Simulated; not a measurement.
# NiTi11O24, PBE: a self-consistent calculation at fixed positions

Program: an electronic-structure code (development build), plane waves with its own PAW datasets. The cell is a crystal's, with a point defect. It was generated, and needn't be a real material.

## Input

Lengths are in Å, energies in eV and positions fractional. Keys for the starting density, mixing and convergence are left out.

```yaml
crystal:
  lattice:
    - [4.57280174, 4.57280174, 0.0]
    - [-4.57280174, 4.57280174, 0.0]
    - [0.0, 0.0, 8.84837136]
  atoms:
    - { symbol: Ni, position: [0.0, 0.0, 0.0], spin: 2.0 }
    - { symbol: Ti, position: [0.0, 0.0, 0.333333333] }
    - { symbol: Ti, position: [0.0, 0.0, 0.666666667] }
    - { symbol: Ti, position: [0.5, 0.5, 0.0] }
    - { symbol: Ti, position: [0.5, 0.5, 0.333333333] }
    - { symbol: Ti, position: [0.5, 0.5, 0.666666667] }
    - { symbol: Ti, position: [0.5, 0.0, 0.166666667] }
    - { symbol: Ti, position: [0.5, 0.0, 0.5] }
    - { symbol: Ti, position: [0.5, 0.0, 0.833333333] }
    - { symbol: Ti, position: [0.0, 0.5, 0.166666667] }
    - { symbol: Ti, position: [0.0, 0.5, 0.5] }
    - { symbol: Ti, position: [0.0, 0.5, 0.833333333] }
    - { symbol: O, position: [0.304, 0.0, 0.0] }
    - { symbol: O, position: [0.304, 0.0, 0.333333333] }
    - { symbol: O, position: [0.304, 0.0, 0.666666667] }
    - { symbol: O, position: [0.804, 0.5, 0.0] }
    - { symbol: O, position: [0.804, 0.5, 0.333333333] }
    - { symbol: O, position: [0.804, 0.5, 0.666666667] }
    - { symbol: O, position: [0.696, 0.0, 0.0] }
    - { symbol: O, position: [0.696, 0.0, 0.333333333] }
    - { symbol: O, position: [0.696, 0.0, 0.666666667] }
    - { symbol: O, position: [0.196, 0.5, 0.0] }
    - { symbol: O, position: [0.196, 0.5, 0.333333333] }
    - { symbol: O, position: [0.196, 0.5, 0.666666667] }
    - { symbol: O, position: [0.5, 0.696, 0.166666667] }
    - { symbol: O, position: [0.5, 0.696, 0.5] }
    - { symbol: O, position: [0.5, 0.696, 0.833333333] }
    - { symbol: O, position: [0.0, 0.196, 0.166666667] }
    - { symbol: O, position: [0.0, 0.196, 0.5] }
    - { symbol: O, position: [0.0, 0.196, 0.833333333] }
    - { symbol: O, position: [0.5, 0.304, 0.166666667] }
    - { symbol: O, position: [0.5, 0.304, 0.5] }
    - { symbol: O, position: [0.5, 0.304, 0.833333333] }
    - { symbol: O, position: [0.0, 0.804, 0.166666667] }
    - { symbol: O, position: [0.0, 0.804, 0.5] }
    - { symbol: O, position: [0.0, 0.804, 0.833333333] }
kpoints:
  mp_grid: { grid: [3, 3, 2], shift: [0.0, 0.0, 0.5] }
magnetization:
  spin_polarized: true
scf:
  occupations: { method: fermi_dirac, width: 0.0619 }
hamiltonian:
  pseudopotentials: { kind: paw }
  xc: pbe
basis:
  ecutwfc: 420
total_charge: -2
```

## Result

- Free energy: -46975.3736 eV per cell, -1304.8715 eV per atom (its zero depends on the PAW datasets)
- Energy extrapolated to zero smearing: -46975.3582 eV per cell
- Valence electrons: 296
- k-points at the start of the run: 4
- Spin: collinear

Electrons near each atom are the smooth valence density's integral over a sphere (radii in Å: Ni 1.38, Ti 1.40, O 0.95). The spheres may overlap, only waves up to 11 Å⁻¹ are summed, and the values aren't ionic charges. The spin moments are the program's own, from other spheres that don't overlap.

| Atom | Electrons | Spin moment, μB |
|---|---|---|
| Ni 1 | 18.38 | 1.31 |
| Ti 2 | 12.05 | 0.01 |
| Ti 3 | 12.05 | 0.01 |
| Ti 4 | 12.05 | 0.00 |
| Ti 5 | 12.08 | 0.01 |
| Ti 6 | 12.08 | 0.01 |
| Ti 7 | 12.06 | 0.03 |
| Ti 8 | 12.07 | 0.00 |
| Ti 9 | 12.06 | 0.03 |
| Ti 10 | 12.06 | 0.04 |
| Ti 11 | 12.06 | 0.00 |
| Ti 12 | 12.06 | 0.04 |
| O 13 | 5.74 | 0.04 |
| O 14 | 5.80 | 0.00 |
| O 15 | 5.80 | 0.00 |
| O 16 | 5.79 | 0.00 |
| O 17 | 5.80 | 0.00 |
| O 18 | 5.80 | 0.00 |
| O 19 | 5.74 | 0.04 |
| O 20 | 5.80 | 0.00 |
| O 21 | 5.80 | 0.00 |
| O 22 | 5.79 | 0.00 |
| O 23 | 5.80 | 0.00 |
| O 24 | 5.80 | 0.00 |
| O 25 | 5.79 | 0.00 |
| O 26 | 5.80 | 0.00 |
| O 27 | 5.79 | 0.00 |
| O 28 | 5.75 | 0.05 |
| O 29 | 5.80 | 0.00 |
| O 30 | 5.75 | 0.05 |
| O 31 | 5.79 | 0.00 |
| O 32 | 5.80 | 0.00 |
| O 33 | 5.79 | 0.00 |
| O 34 | 5.75 | 0.05 |
| O 35 | 5.80 | 0.00 |
| O 36 | 5.75 | 0.05 |

Long-wave Fourier components of the smooth valence density, as its integral over the cell times exp(-iG·r), in electrons:

| h k l | d, Å | Re | Im |
|---|---|---|---|
| 0 0 1 | 8.848 | 6.28 | 0.00 |
| 0 1 0 | 6.467 | 6.39 | 0.00 |
| 1 0 0 | 6.467 | 6.42 | 0.00 |
| 0 1 1 | 5.221 | 6.38 | 0.00 |
| 0 1 -1 | 5.221 | 6.38 | 0.00 |
| 1 0 1 | 5.221 | 6.38 | 0.00 |
| 1 0 -1 | 5.221 | 6.38 | 0.00 |
| 1 1 0 | 4.573 | 6.35 | 0.00 |
| 1 -1 0 | 4.573 | 6.35 | 0.00 |
| 0 0 2 | 4.424 | 6.35 | 0.00 |
| 1 1 1 | 4.062 | 6.34 | 0.00 |
| 1 1 -1 | 4.062 | 6.34 | 0.00 |
| 1 -1 1 | 4.062 | 6.34 | 0.00 |
| 1 -1 -1 | 4.062 | 6.34 | 0.00 |

This state isn't known to be the ground state.
